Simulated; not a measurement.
# Ti2Cl4, PBE with spin-orbit coupling: a self-consistent calculation at fixed positions

Program: an electronic-structure code (development build), plane waves with its own PAW datasets. The cell is a known structure type with other elements put in, at an estimated volume. It was generated, and needn't be a real material.

## Input

Lengths are in Å, energies in eV and positions fractional. Keys for the starting density, mixing and convergence are left out.

```yaml
crystal:
  lattice:
    - [6.619884, 0.0, 0.0]
    - [0.0, 5.955996, 0.0]
    - [0.0, 0.0, 3.479414]
  atoms:
    - { symbol: Ti, position: [0.0, 0.0, 0.0], spin: 1, spin_axis: [0.0, 0.0, 1.0] }
    - { symbol: Ti, position: [0.5, 0.5, 0.5], spin: 1, spin_axis: [0.0, 0.0, 1.0] }
    - { symbol: Cl, position: [0.359, 0.27, 0.0] }
    - { symbol: Cl, position: [0.641, 0.73, 0.0] }
    - { symbol: Cl, position: [0.859, 0.23, 0.5] }
    - { symbol: Cl, position: [0.141, 0.77, 0.5] }
kpoints:
  mp_grid: { grid: [3, 3, 5], shift: [0.0, 0.0, 0.0] }
magnetization:
  noncollinear: true
  spin_orbit: true
scf:
  occupations: { method: fermi_dirac, width: 0.0145 }
hamiltonian:
  pseudopotentials: { kind: paw_fr }
  xc: pbe
basis:
  ecutwfc: 420
```

## Result

- Free energy: -9325.1153 eV per cell, -1554.1859 eV per atom (its zero depends on the PAW datasets)
- Energy extrapolated to zero smearing: -9325.1144 eV per cell
- Valence electrons: 52
- k-points at the start of the run: 12
- Spin: spinor wavefunctions
- Total spin moment of the cell: about (0.0, 0.0, 4.0) μB

Electrons near each atom are the smooth valence density's integral over a sphere (radii in Å: Ti 1.40, Cl 1.28). The spheres may overlap, only waves up to 11 Å⁻¹ are summed, and the values aren't ionic charges. The spin moments are the program's own, under a smooth weight round each atom that overlaps its neighbours', so an atom can show some of a neighbour's spin and they needn't add up to the total.

| Atom | Electrons | Spin moment (x, y, z), μB |
|---|---|---|
| Ti 1 | 10.90 | 0.00, 0.00, 1.42 |
| Ti 2 | 10.90 | 0.00, 0.00, 1.42 |
| Cl 3 | 6.30 | 0.00, 0.00, 0.06 |
| Cl 4 | 6.30 | 0.00, 0.00, 0.06 |
| Cl 5 | 6.30 | 0.00, 0.00, 0.06 |
| Cl 6 | 6.30 | 0.00, 0.00, 0.06 |

Long-wave Fourier components of the smooth valence density, as its integral over the cell times exp(-iG·r), in electrons:

| h k l | d, Å | Re | Im |
|---|---|---|---|
| 1 1 0 | 4.428 | 20.0 | 0.00 |
| 1 -1 0 | 4.428 | 20.0 | 0.00 |
| 2 0 0 | 3.310 | 12.7 | 0.00 |
| 1 0 1 | 3.080 | 5.61 | 0.00 |
| 1 0 -1 | 3.080 | 5.61 | 0.00 |
| 0 1 1 | 3.004 | 12.8 | 0.00 |
| 0 1 -1 | 3.004 | 12.8 | 0.00 |
| 0 2 0 | 2.978 | 1.27 | 0.00 |
| 2 1 0 | 2.893 | 13.0 | 0.00 |
| 2 -1 0 | 2.893 | -13.0 | 0.00 |
| 1 1 1 | 2.736 | -9.28 | 0.00 |
| 1 1 -1 | 2.736 | -9.28 | 0.00 |
| 1 -1 1 | 2.736 | 9.28 | 0.00 |
| 1 -1 -1 | 2.736 | 9.28 | 0.00 |

This state isn't known to be the ground state.
